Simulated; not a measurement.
# Mn2Se2Sb2, HSE06: a self-consistent calculation at fixed positions

Program: an electronic-structure code (development build), plane waves with its own PAW datasets. The cell is a known structure type with other elements put in, then strained and with its atoms displaced. It was generated, and needn't be a real material.

## Input

Lengths are in Å, energies in eV and positions fractional. Keys for the starting density, mixing and convergence are left out.

```yaml
crystal:
  lattice:
    - [3.860995, 0.006089, 0.01909]
    - [0.006089, 3.890093, -0.00555]
    - [0.039713, -0.011547, 7.99946]
  atoms:
    - { symbol: Mn, position: [0.029154, 0.027131, 0.006793], spin: 4.5 }
    - { symbol: Mn, position: [0.471939, 0.542711, 0.988059], spin: 4.5 }
    - { symbol: Se, position: [0.518462, 0.024067, 0.623902] }
    - { symbol: Se, position: [0.997755, 0.488565, 0.379217] }
    - { symbol: Sb, position: [0.481704, 0.030558, 0.294303] }
    - { symbol: Sb, position: [0.028988, 0.462652, 0.708857] }
kpoints:
  mp_grid: { grid: [5, 5, 3], shift: [0, 0, 0] }
magnetization:
  spin_polarized: true
scf:
  occupations: { method: gaussian, width: 0.0336 }
hamiltonian:
  pseudopotentials: { kind: paw }
  xc: hse06
basis:
  ecutwfc: 420
```

## Result

- Free energy: -31711.6538 eV per cell, -5285.2756 eV per atom (its zero depends on the PAW datasets)
- Energy extrapolated to zero smearing: -31711.6534 eV per cell
- Valence electrons: 92
- k-points at the start of the run: 38
- Spin: collinear
- Total spin moment of the cell: about -0.1 μB

Electrons near each atom are the smooth valence density's integral over a sphere (radii in Å: Mn 1.40, Se 1.40, Sb 1.40). The spheres may overlap, only waves up to 11 Å⁻¹ are summed, and the values aren't ionic charges. The spin moments are the program's own, from other spheres that don't overlap.

| Atom | Electrons | Spin moment, μB |
|---|---|---|
| Mn 1 | 14.07 | 4.20 |
| Mn 2 | 14.05 | -4.22 |
| Se 3 | 15.15 | 0.00 |
| Se 4 | 15.13 | -0.01 |
| Sb 5 | 13.14 | -0.01 |
| Sb 6 | 13.19 | 0.00 |

Long-wave Fourier components of the smooth valence density, as its integral over the cell times exp(-iG·r), in electrons:

| h k l | d, Å | Re | Im |
|---|---|---|---|
| 0 0 1 | 7.999 | -0.72 | 0.74 |
| 0 0 2 | 4.000 | 5.99 | 1.12 |
| 0 1 0 | 3.890 | 0.24 | -6.12 |
| 1 0 0 | 3.861 | -0.02 | -5.74 |
| 0 1 -1 | 3.502 | -0.49 | 7.60 |
| 0 1 1 | 3.494 | 1.08 | 0.51 |
| 1 0 1 | 3.491 | -0.13 | -3.25 |
| 1 0 -1 | 3.464 | 0.15 | -5.45 |
| 0 1 -2 | 2.793 | 1.41 | 18.4 |
| 1 0 2 | 2.792 | 1.28 | 8.57 |
| 0 1 2 | 2.785 | -1.45 | -10.6 |
| 1 0 -2 | 2.764 | -0.55 | -11.3 |
| 1 1 0 | 2.745 | -17.7 | -2.21 |
| 1 -1 0 | 2.736 | -17.4 | 5.10 |

This state isn't known to be the ground state.
